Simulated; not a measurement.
# Ga4O6, PBE: a self-consistent calculation at fixed positions

Program: an electronic-structure code (development build), plane waves with its own PAW datasets. The cell matches entry 2004987 of the Crystallography Open Database, at 1.000 times its volume per atom.

## Input

Lengths are in Å, energies in eV and positions fractional. Keys for the starting density, mixing and convergence are left out.

```yaml
crystal:
  lattice:
    - [0.0, 3.037389, 0.0]
    - [6.107581, -1.518695, 0.0]
    - [1.386122, 0.0, -5.630546]
  atoms:
    - { symbol: Ga, position: [0.0905, 0.181, 0.2054], spin: 0.1 }
    - { symbol: Ga, position: [0.9095, 0.819, 0.7946], spin: 0.1 }
    - { symbol: Ga, position: [0.65866, 0.31732, 0.68598], spin: 0.1 }
    - { symbol: Ga, position: [0.34134, 0.68268, 0.31402], spin: 0.1 }
    - { symbol: O, position: [0.1645, 0.329, 0.8902], spin: 0.1 }
    - { symbol: O, position: [0.8355, 0.671, 0.1098], spin: 0.1 }
    - { symbol: O, position: [0.1733, 0.3466, 0.4368], spin: 0.1 }
    - { symbol: O, position: [0.8267, 0.6534, 0.5632], spin: 0.1 }
    - { symbol: O, position: [0.4959, 0.9918, 0.7434], spin: 0.1 }
    - { symbol: O, position: [0.5041, 0.0082, 0.2566], spin: 0.1 }
kpoints:
  mp_grid: { grid: [6, 3, 3], shift: [0.5, 0.0, 0.5] }
magnetization:
  spin_polarized: true
scf:
  occupations: { method: fermi_dirac, width: 0.0376 }
hamiltonian:
  pseudopotentials: { kind: paw }
  xc: pbe
basis:
  ecutwfc: 420
total_charge: -1.0
```

## Result

- Free energy: -18527.2447 eV per cell, -1852.7245 eV per atom (its zero depends on the PAW datasets)
- Energy extrapolated to zero smearing: -18527.2429 eV per cell
- Valence electrons: 89
- k-points at the start of the run: 27
- Spin: collinear, with every site's spin moment under 0.01 μB

Electrons near each atom are the smooth valence density's integral over a sphere (radii in Å: Ga 1.40, O 0.95). The spheres may overlap, only waves up to 11 Å⁻¹ are summed, and the values aren't ionic charges.

| Atom | Electrons |
|---|---|
| Ga 1 | 13.52 |
| Ga 2 | 13.52 |
| Ga 3 | 13.03 |
| Ga 4 | 13.03 |
| O 5 | 5.81 |
| O 6 | 5.81 |
| O 7 | 5.82 |
| O 8 | 5.82 |
| O 9 | 5.85 |
| O 10 | 5.85 |

Long-wave Fourier components of the smooth valence density, as its integral over the cell times exp(-iG·r), in electrons:

| h k l | d, Å | Re | Im |
|---|---|---|---|
| 0 1 0 | 5.931 | -0.33 | 0.00 |
| 0 0 1 | 5.630 | -4.70 | 0.00 |
| 0 1 1 | 4.680 | 8.57 | 0.00 |
| 0 1 -1 | 3.669 | 5.32 | 0.00 |
| 0 2 0 | 2.965 | -22.5 | 0.00 |
| 1 0 0 | 2.942 | 5.04 | 0.00 |
| 1 -1 0 | 2.942 | 5.04 | 0.00 |
| 0 2 1 | 2.928 | -27.5 | 0.00 |
| 0 1 2 | 2.817 | -21.3 | 0.00 |
| 0 0 2 | 2.815 | -27.7 | 0.00 |
| 1 0 1 | 2.674 | -12.3 | 0.00 |
| 1 -1 -1 | 2.674 | -12.3 | 0.00 |
| 1 0 -1 | 2.547 | 26.8 | 0.00 |
| 1 -1 1 | 2.547 | 26.8 | 0.00 |

This state isn't known to be the ground state.
